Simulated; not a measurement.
# BaGaHSn, PBE0: a self-consistent calculation at fixed positions

Program: an electronic-structure code (development build), plane waves with its own PAW datasets. The cell is strained, with displaced atoms. It was generated, and needn't be a real material.

## Input

Lengths are in Å, energies in eV and positions fractional. Keys for the starting density, mixing and convergence are left out.

```yaml
crystal:
  lattice:
    - [4.360035, 0.037217, -0.013134]
    - [-2.147786, 3.935398, -0.07814]
    - [-0.015263, -0.113667, 5.131535]
  atoms:
    - { symbol: Ba, position: [0.995485, 0.993686, 0.003057] }
    - { symbol: Ga, position: [0.665006, 0.335556, 0.55462] }
    - { symbol: H, position: [0.672258, 0.335492, 0.876865] }
    - { symbol: Sn, position: [0.323778, 0.65966, 0.43951] }
kpoints:
  mp_grid: { grid: [3, 3, 3], shift: [0, 0, 0] }
magnetization:
  spin_polarized: false
scf:
  occupations: { method: fermi_dirac, width: 0.1451 }
hamiltonian:
  pseudopotentials: { kind: paw }
  xc: pbe0
basis:
  ecutwfc: 420
```

## Result

The hybrid ran on the mesh above. Its free energy and density were then corrected to a 5×5×4 mesh, by adding the change that a PBE run showed between the two meshes.

- Free energy: -15782.4271 eV per cell, -3945.6068 eV per atom (its zero depends on the PAW datasets)
- Valence electrons: 38
- k-points at the start of the run: 14
- Spin: not polarised

Electrons near each atom are the smooth valence density's integral over a sphere (radii in Å: Ba 1.40, Ga 1.40, H 0.66, Sn 1.40). The spheres may overlap, only waves up to 11 Å⁻¹ are summed, and the values aren't ionic charges.

| Atom | Electrons |
|---|---|
| Ba 1 | 7.39 |
| Ga 2 | 12.21 |
| H 3 | 0.69 |
| Sn 4 | 12.46 |

Long-wave Fourier components of the smooth valence density, as its integral over the cell times exp(-iG·r), in electrons:

| h k l | d, Å | Re | Im |
|---|---|---|---|
| 0 0 1 | 5.128 | -13.9 | 0.04 |
| 0 1 0 | 3.951 | -6.09 | -0.88 |
| 1 0 0 | 3.844 | -5.11 | 0.79 |
| 1 -1 0 | 3.791 | -5.50 | -1.24 |
| 0 1 -1 | 3.198 | 6.44 | 0.75 |
| 1 0 -1 | 3.115 | 17.3 | 0.54 |
| 1 -1 1 | 3.072 | 17.3 | 0.29 |
| 0 1 1 | 3.066 | 17.6 | 0.40 |
| 1 0 1 | 3.038 | 5.15 | -0.49 |
| 1 -1 -1 | 3.025 | 5.42 | 0.73 |
| 0 0 2 | 2.564 | 13.8 | 0.11 |
| 1 1 0 | 2.271 | 15.9 | 0.69 |
| 1 -2 0 | 2.238 | 15.6 | 0.04 |
| 0 1 -2 | 2.195 | 3.21 | -1.28 |

This state isn't known to be the ground state.
